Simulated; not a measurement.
# S4GaAlCd, r2SCAN: a self-consistent calculation at fixed positions

Program: an electronic-structure code (development build), plane waves with its own PAW datasets. The cell is a crystal's, with a point defect. It was generated, and needn't be a real material.

## Input

Lengths are in Å, energies in eV and positions fractional. Keys for the starting density, mixing and convergence are left out.

```yaml
crystal:
  lattice:
    - [3.751554, -0.024662, -0.01173]
    - [-1.897135, 3.415195, 0.120062]
    - [-0.038125, 0.428598, 12.683658]
  atoms:
    - { symbol: S, position: [0.945748, 0.904232, 0.346651] }
    - { symbol: S, position: [0.36513, 0.68088, 0.098792] }
    - { symbol: Ga, position: [0.367283, 0.726959, 0.288868] }
    - { symbol: Al, position: [0.265626, 0.636203, 0.815246] }
    - { symbol: Cd, position: [0.9848, 0.979456, 0.537608] }
    - { symbol: S, position: [0.683515, 0.364023, 0.92802] }
    - { symbol: S, position: [0.276636, 0.644773, 0.614881] }
kpoints:
  mp_grid: { grid: [6, 5, 2], shift: [0.0, 0.0, 0.0] }
magnetization:
  spin_polarized: false
scf:
  occupations: { method: fermi_dirac }
  lower_state_search: "off"
hamiltonian:
  pseudopotentials: { kind: paw }
  xc: r2scan
total_charge: 1
basis:
  ecutwfc: 500
```

## Result

- Free energy: -16229.3165 eV per cell, -2318.4738 eV per atom (its zero depends on the PAW datasets)
- Energy extrapolated to zero smearing: -16229.2738 eV per cell
- Valence electrons: 59
- k-points at the start of the run: 32
- Spin: not polarised

Electrons near each atom are the smooth valence density's integral over a sphere (radii in Å: S 1.32, Ga 1.40, Al 1.40, Cd 1.40). The spheres may overlap, only waves up to 11 Å⁻¹ are summed, and the values aren't ionic charges.

| Atom | Electrons |
|---|---|
| S 1 | 5.60 |
| S 2 | 4.85 |
| Ga 3 | 12.27 |
| Al 4 | 1.63 |
| Cd 5 | 18.93 |
| S 6 | 5.06 |
| S 7 | 5.47 |

Long-wave Fourier components of the smooth valence density, as its integral over the cell times exp(-iG·r), in electrons:

| h k l | d, Å | Re | Im |
|---|---|---|---|
| 0 0 1 | 12.662 | -18.5 | -6.96 |
| 0 0 2 | 6.331 | 8.07 | -2.60 |
| 0 0 3 | 4.221 | -0.64 | 20.4 |
| 0 1 0 | 3.397 | 9.84 | 16.5 |
| 0 1 1 | 3.337 | -5.76 | -5.89 |
| 1 -1 0 | 3.301 | 6.36 | 8.60 |
| 1 0 0 | 3.267 | 7.08 | -7.48 |
| 0 1 -1 | 3.227 | -26.6 | -7.32 |
| 1 -1 -1 | 3.224 | -21.9 | -7.68 |
| 1 0 1 | 3.184 | -22.0 | 9.61 |
| 1 -1 1 | 3.166 | -6.96 | 2.60 |
| 0 0 4 | 3.166 | 5.12 | -20.9 |
| 1 0 -1 | 3.142 | -9.28 | -4.83 |
| 0 1 2 | 3.081 | 12.0 | -10.9 |

This state isn't known to be the ground state.
